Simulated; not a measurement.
# In4S6, r2SCAN: a self-consistent calculation at fixed positions

Program: an electronic-structure code (development build), plane waves with its own PAW datasets. The cell matches entry 7221366 of the Crystallography Open Database, at 0.989 times its volume per atom.

## Input

Lengths are in Å, energies in eV and positions fractional. Keys for the starting density, mixing and convergence are left out.

```yaml
crystal:
  lattice:
    - [3.26839096, 1.88700884, 5.83505176]
    - [-3.26839096, 1.88700884, 5.83505176]
    - [0.0, -3.77401767, 5.83505176]
  atoms:
    - { symbol: In, position: [0.355, 0.355, 0.355] }
    - { symbol: In, position: [0.145, 0.145, 0.145] }
    - { symbol: In, position: [0.645, 0.645, 0.645] }
    - { symbol: In, position: [0.855, 0.855, 0.855] }
    - { symbol: S, position: [0.56, 0.94, 0.25] }
    - { symbol: S, position: [0.25, 0.56, 0.94] }
    - { symbol: S, position: [0.94, 0.25, 0.56] }
    - { symbol: S, position: [0.44, 0.06, 0.75] }
    - { symbol: S, position: [0.75, 0.44, 0.06] }
    - { symbol: S, position: [0.06, 0.75, 0.44] }
kpoints:
  mp_grid: { grid: [4, 4, 4], shift: [0.5, 0.5, 0.5] }
magnetization:
  spin_polarized: false
scf:
  occupations: { method: cold, width: 0.0607 }
  lower_state_search: "off"
hamiltonian:
  pseudopotentials: { kind: paw }
  xc: r2scan
basis:
  ecutwfc: 500
```

## Result

- Free energy: -27889.4215 eV per cell, -2788.9421 eV per atom (its zero depends on the PAW datasets)
- Energy extrapolated to zero smearing: -27889.4215 eV per cell
- Valence electrons: 88
- k-points at the start of the run: 10
- Spin: not polarised

Electrons near each atom are the smooth valence density's integral over a sphere (radii in Å: In 1.40, S 1.32). The spheres may overlap, only waves up to 11 Å⁻¹ are summed, and the values aren't ionic charges.

| Atom | Electrons |
|---|---|
| In 1 | 11.41 |
| In 2 | 11.41 |
| In 3 | 11.41 |
| In 4 | 11.41 |
| S 5 | 5.41 |
| S 6 | 5.41 |
| S 7 | 5.41 |
| S 8 | 5.41 |
| S 9 | 5.41 |
| S 10 | 5.41 |

Long-wave Fourier components of the smooth valence density, as the integral over the cell of the density times exp(-iG·r), in electrons:

| h k l | d, Å | Re | Im |
|---|---|---|---|
| 1 1 0 | 4.753 | -12.2 | 0.00 |
| 0 1 1 | 4.753 | -12.2 | 0.00 |
| 1 0 1 | 4.753 | -12.2 | 0.00 |
| 1 2 1 | 3.462 | -27.5 | 0.00 |
| 2 1 1 | 3.462 | -27.5 | 0.00 |
| 1 1 2 | 3.462 | -27.5 | 0.00 |
| 0 1 -1 | 3.268 | 23.2 | 0.00 |
| 1 0 -1 | 3.268 | 23.2 | 0.00 |
| 1 -1 0 | 3.268 | 23.2 | 0.00 |
| 2 2 2 | 2.917 | 5.07 | 0.00 |
| 1 2 0 | 2.852 | -12.3 | 0.00 |
| 2 1 0 | 2.852 | 12.3 | 0.00 |
| 0 1 2 | 2.852 | -12.3 | 0.00 |
| 0 2 1 | 2.852 | 12.3 | 0.00 |

This state isn't known to be the ground state.
